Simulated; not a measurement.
# P, r2SCAN: a self-consistent calculation at fixed positions

Program: an electronic-structure code (development build), plane waves with its own PAW datasets. The system is an isolated atom, molecule or cluster in a periodic box.

## Input

Lengths are in Å, energies in eV and positions fractional. Keys for the starting density, mixing and convergence are left out.

```yaml
crystal:
  lattice:
    - [8.348015, 0.0, 0.0]
    - [0.0, 8.348015, 0.0]
    - [0.0, 0.0, 8.348015]
  atoms:
    - { symbol: P, position: [0.5, 0.5, 0.5], spin: 3.0 }
kpoints:
  mp_grid: { grid: [1, 1, 1], shift: [0.0, 0.0, 0.0] }
magnetization:
  spin_polarized: true
scf:
  occupations: { method: fermi_dirac, width: 0.0257 }
hamiltonian:
  pseudopotentials: { kind: paw }
  xc: r2scan
basis:
  ecutwfc: 500
```

## Result

- Free energy: -755.7749 eV per cell, -755.7749 eV per atom (its zero depends on the PAW datasets)
- Energy extrapolated to zero smearing: -755.7749 eV per cell
- Valence electrons: 5
- k-points at the start of the run: 1
- Spin: collinear
- Total spin moment of the cell: about 3.0 μB

Electrons near each atom are the smooth valence density's integral over a sphere (radii in Å: P 1.39). The spheres may overlap, only waves up to 11 Å⁻¹ are summed, and the values aren't ionic charges. The spin moments are the program's own, from other spheres that don't overlap.

| Atom | Electrons | Spin moment, μB |
|---|---|---|
| P 1 | 3.74 | 3.00 |

Long-wave Fourier components of the smooth valence density, as its integral over the cell times exp(-iG·r), in electrons:

| h k l | d, Å | Re | Im |
|---|---|---|---|
| 0 0 1 | 8.348 | -4.33 | 0.00 |
| 0 1 0 | 8.348 | -4.33 | 0.00 |
| 1 0 0 | 8.348 | -4.33 | 0.00 |
| 0 1 1 | 5.903 | 3.75 | 0.00 |
| 0 1 -1 | 5.903 | 3.75 | 0.00 |
| 1 0 1 | 5.903 | 3.75 | 0.00 |
| 1 0 -1 | 5.903 | 3.75 | 0.00 |
| 1 1 0 | 5.903 | 3.75 | 0.00 |
| 1 -1 0 | 5.903 | 3.75 | 0.00 |
| 1 1 1 | 4.820 | -3.26 | 0.00 |
| 1 1 -1 | 4.820 | -3.26 | 0.00 |
| 1 -1 1 | 4.820 | -3.26 | 0.00 |
| 1 -1 -1 | 4.820 | -3.26 | 0.00 |
| 0 0 2 | 4.174 | 2.83 | 0.00 |

This state isn't known to be the ground state.
